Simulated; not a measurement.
# Be2P, r2SCAN: a self-consistent calculation at fixed positions

Program: an electronic-structure code (development build), plane waves with its own PAW datasets. The cell is a known structure type with other elements put in, at an estimated volume. It was generated, and needn't be a real material.

## Input

Lengths are in Å, energies in eV and positions fractional. Keys for the starting density, mixing and convergence are left out.

```yaml
crystal:
  lattice:
    - [0.0, 2.436988, 2.436988]
    - [2.436988, 0.0, 2.436988]
    - [2.436988, 2.436988, 0.0]
  atoms:
    - { symbol: Be, position: [0.25, 0.25, 0.25] }
    - { symbol: Be, position: [0.75, 0.75, 0.75] }
    - { symbol: P, position: [0.0, 0.0, 0.0] }
kpoints:
  mp_grid: { grid: [6, 6, 6], shift: [0.0, 0.0, 0.0] }
magnetization:
  spin_polarized: false
scf:
  occupations: { method: fermi_dirac }
  lower_state_search: "off"
hamiltonian:
  pseudopotentials: { kind: paw }
  xc: r2scan
basis:
  ecutwfc: 500
```

## Result

- Free energy: -944.9258 eV per cell, -314.9753 eV per atom (its zero depends on the PAW datasets)
- Energy extrapolated to zero smearing: -944.9136 eV per cell
- Valence electrons: 9
- k-points at the start of the run: 16
- Spin: not polarised

Electrons near each atom are the smooth valence density's integral over a sphere (radii in Å: Be 1.31, P 1.39). The spheres may overlap, only waves up to 11 Å⁻¹ are summed, and the values aren't ionic charges.

| Atom | Electrons |
|---|---|
| Be 1 | 2.71 |
| Be 2 | 2.71 |
| P 3 | 5.41 |

Long-wave Fourier components of the smooth valence density, as its integral over the cell times exp(-iG·r), in electrons:

| h k l | d, Å | Re | Im |
|---|---|---|---|
| 0 0 1 | 2.814 | 1.58 | 0.00 |
| 0 1 0 | 2.814 | 1.58 | 0.00 |
| 1 0 0 | 2.814 | 1.58 | 0.00 |
| 1 1 1 | 2.814 | 1.58 | 0.00 |
| 0 1 1 | 2.437 | 0.43 | 0.00 |
| 1 0 1 | 2.437 | 0.43 | 0.00 |
| 1 1 0 | 2.437 | 0.43 | 0.00 |
| 0 1 -1 | 1.723 | -0.13 | 0.00 |
| 1 0 -1 | 1.723 | -0.13 | 0.00 |
| 1 1 2 | 1.723 | -0.13 | 0.00 |
| 1 -1 0 | 1.723 | -0.13 | 0.00 |
| 1 2 1 | 1.723 | -0.13 | 0.00 |
| 2 1 1 | 1.723 | -0.13 | 0.00 |
| 0 1 2 | 1.470 | -0.28 | 0.00 |

This state isn't known to be the ground state.
